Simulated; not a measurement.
# Sr2MnO4, r2SCAN +U: a self-consistent calculation at fixed positions

Program: an electronic-structure code (development build), plane waves with its own PAW datasets. The cell matches entry 1008125 of the Crystallography Open Database, at 1.046 times its volume per atom.

## Input

Lengths are in Å, energies in eV and positions fractional. Keys for the starting density, mixing and convergence are left out.

```yaml
crystal:
  lattice:
    - [-1.9222219, 1.9222219, 6.34277391]
    - [1.9222219, -1.9222219, 6.34277391]
    - [1.9222219, 1.9222219, -6.34277391]
  atoms:
    - { symbol: Sr, position: [0.356, 0.356, 0.0] }
    - { symbol: Sr, position: [0.644, 0.644, 0.0] }
    - { symbol: Mn, position: [0.0, 0.0, 0.0] }
    - { symbol: O, position: [0.5, 0.0, 0.5] }
    - { symbol: O, position: [0.0, 0.5, 0.5] }
    - { symbol: O, position: [0.157, 0.157, 0.0] }
    - { symbol: O, position: [0.843, 0.843, 0.0] }
kpoints:
  mp_grid: { grid: [5, 5, 7], shift: [0.5, 0.5, 0.0] }
magnetization:
  spin_polarized: true
scf:
  occupations: { method: fermi_dirac }
hamiltonian:
  pseudopotentials: { kind: paw }
  xc: r2scan
  hubbard: { projectors: atomic, sites: [{ species: Mn, l: d, u_eff: 2.27 }] }
basis:
  ecutwfc: 500
```

## Result

- Free energy: -13295.7390 eV per cell, -1899.3913 eV per atom (its zero depends on the PAW datasets)
- Energy extrapolated to zero smearing: -13295.7291 eV per cell
- Valence electrons: 59
- k-points at the start of the run: 54
- Spin: collinear
- Total spin moment of the cell: about 3.0 μB

Electrons near each atom are the smooth valence density's integral over a sphere (radii in Å: Sr 1.40, Mn 1.40, O 0.95). The spheres may overlap, only waves up to 11 Å⁻¹ are summed, and the values aren't ionic charges. The spin moments are the program's own, from other spheres that don't overlap.

| Atom | Electrons | Spin moment, μB |
|---|---|---|
| Sr 1 | 8.08 | 0.00 |
| Sr 2 | 8.08 | 0.00 |
| Mn 3 | 15.37 | 2.75 |
| O 4 | 5.76 | -0.01 |
| O 5 | 5.76 | -0.01 |
| O 6 | 5.65 | -0.04 |
| O 7 | 5.65 | -0.04 |

Eigenvalues of the Hubbard occupation matrices (spin up; spin down):

- Mn 3 3d: 0.62 0.66 1.00 1.00 1.00; 0.19 0.19 0.19 0.41 0.43

Long-wave Fourier components of the smooth valence density, as its integral over the cell times exp(-iG·r), in electrons:

| h k l | d, Å | Re | Im |
|---|---|---|---|
| 1 1 -1 | 6.343 | 16.6 | 0.00 |
| 1 0 -1 | 3.679 | 9.75 | 0.00 |
| 0 1 0 | 3.679 | 9.75 | 0.00 |
| 0 1 -1 | 3.679 | 9.75 | 0.00 |
| 1 0 0 | 3.679 | 9.75 | 0.00 |
| 2 2 -2 | 3.171 | 4.34 | 0.00 |
| 2 1 -2 | 2.845 | 9.05 | 0.00 |
| 1 2 -2 | 2.845 | 9.05 | 0.00 |
| 1 2 -1 | 2.845 | 9.05 | 0.00 |
| 2 1 -1 | 2.845 | 9.05 | 0.00 |
| 0 0 1 | 2.718 | 17.8 | 0.00 |
| 1 -1 0 | 2.718 | 17.8 | 0.00 |
| 1 1 -2 | 2.499 | -3.75 | 0.00 |
| 2 0 -1 | 2.499 | -3.75 | 0.00 |

This state isn't known to be the ground state.
